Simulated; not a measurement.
# Sb2Eu2Mn2F2, PBE: a self-consistent calculation at fixed positions

Program: an electronic-structure code (development build), plane waves with its own PAW datasets. The cell is strained, with displaced atoms. It was generated, and needn't be a real material.

## Input

Lengths are in Å, energies in eV and positions fractional. Keys for the starting density, mixing and convergence are left out.

```yaml
crystal:
  lattice:
    - [4.261529, -0.004856, 0.003397]
    - [-0.004856, 4.214055, -0.001546]
    - [0.007433, -0.003382, 9.384834]
  atoms:
    - { symbol: Sb, position: [0.032112, 0.515817, 0.306743] }
    - { symbol: Sb, position: [0.487955, 0.014791, 0.676807] }
    - { symbol: Eu, position: [0.571747, 0.003851, 0.163288] }
    - { symbol: Eu, position: [0.012993, 0.506003, 0.847455] }
    - { symbol: Mn, position: [0.929215, 0.012241, 0.523632] }
    - { symbol: Mn, position: [0.467259, 0.462032, 0.487757] }
    - { symbol: F, position: [0.49726, 0.483069, 0.997271] }
    - { symbol: F, position: [0.931278, 0.965892, 0.982386] }
kpoints:
  mp_grid: { grid: [4, 4, 2], shift: [0.0, 0.0, 0.5] }
magnetization:
  spin_polarized: false
scf:
  occupations: { method: fermi_dirac }
  lower_state_search: "off"
hamiltonian:
  pseudopotentials: { kind: paw }
  xc: pbe
basis:
  ecutwfc: 420
```

## Result

- Free energy: -39907.6443 eV per cell, -4988.4555 eV per atom (its zero depends on the PAW datasets)
- Energy extrapolated to zero smearing: -39906.6241 eV per cell
- Valence electrons: 108
- k-points at the start of the run: 16
- Spin: not polarised

Electrons near each atom are the smooth valence density's integral over a sphere (radii in Å: Sb 1.40, Eu 1.40, Mn 1.40, F 0.96). The spheres may overlap, only waves up to 11 Å⁻¹ are summed, and the values aren't ionic charges.

| Atom | Electrons |
|---|---|
| Sb 1 | 13.23 |
| Sb 2 | 13.34 |
| Eu 3 | 14.71 |
| Eu 4 | 14.67 |
| Mn 5 | 14.34 |
| Mn 6 | 14.30 |
| F 7 | 6.69 |
| F 8 | 6.72 |

Long-wave Fourier components of the smooth valence density, as its integral over the cell times exp(-iG·r), in electrons:

| h k l | d, Å | Re | Im |
|---|---|---|---|
| 0 0 1 | 9.385 | -8.95 | 0.73 |
| 0 0 2 | 4.692 | 10.7 | -1.14 |
| 1 0 0 | 4.261 | -0.53 | 6.59 |
| 0 1 0 | 4.214 | 0.21 | -2.97 |
| 1 0 1 | 3.882 | 5.40 | 5.12 |
| 1 0 -1 | 3.878 | 0.05 | 0.84 |
| 0 1 -1 | 3.845 | -3.09 | 1.34 |
| 0 1 1 | 3.843 | -0.96 | 7.73 |
| 1 0 2 | 3.157 | 4.29 | 31.7 |
| 1 0 -2 | 3.152 | -8.83 | -22.5 |
| 0 1 -2 | 3.136 | 1.77 | 32.3 |
| 0 1 2 | 3.134 | -2.13 | -38.1 |
| 0 0 3 | 3.128 | -11.6 | 9.01 |
| 1 -1 0 | 3.000 | -5.85 | 9.41 |

This state isn't known to be the ground state.
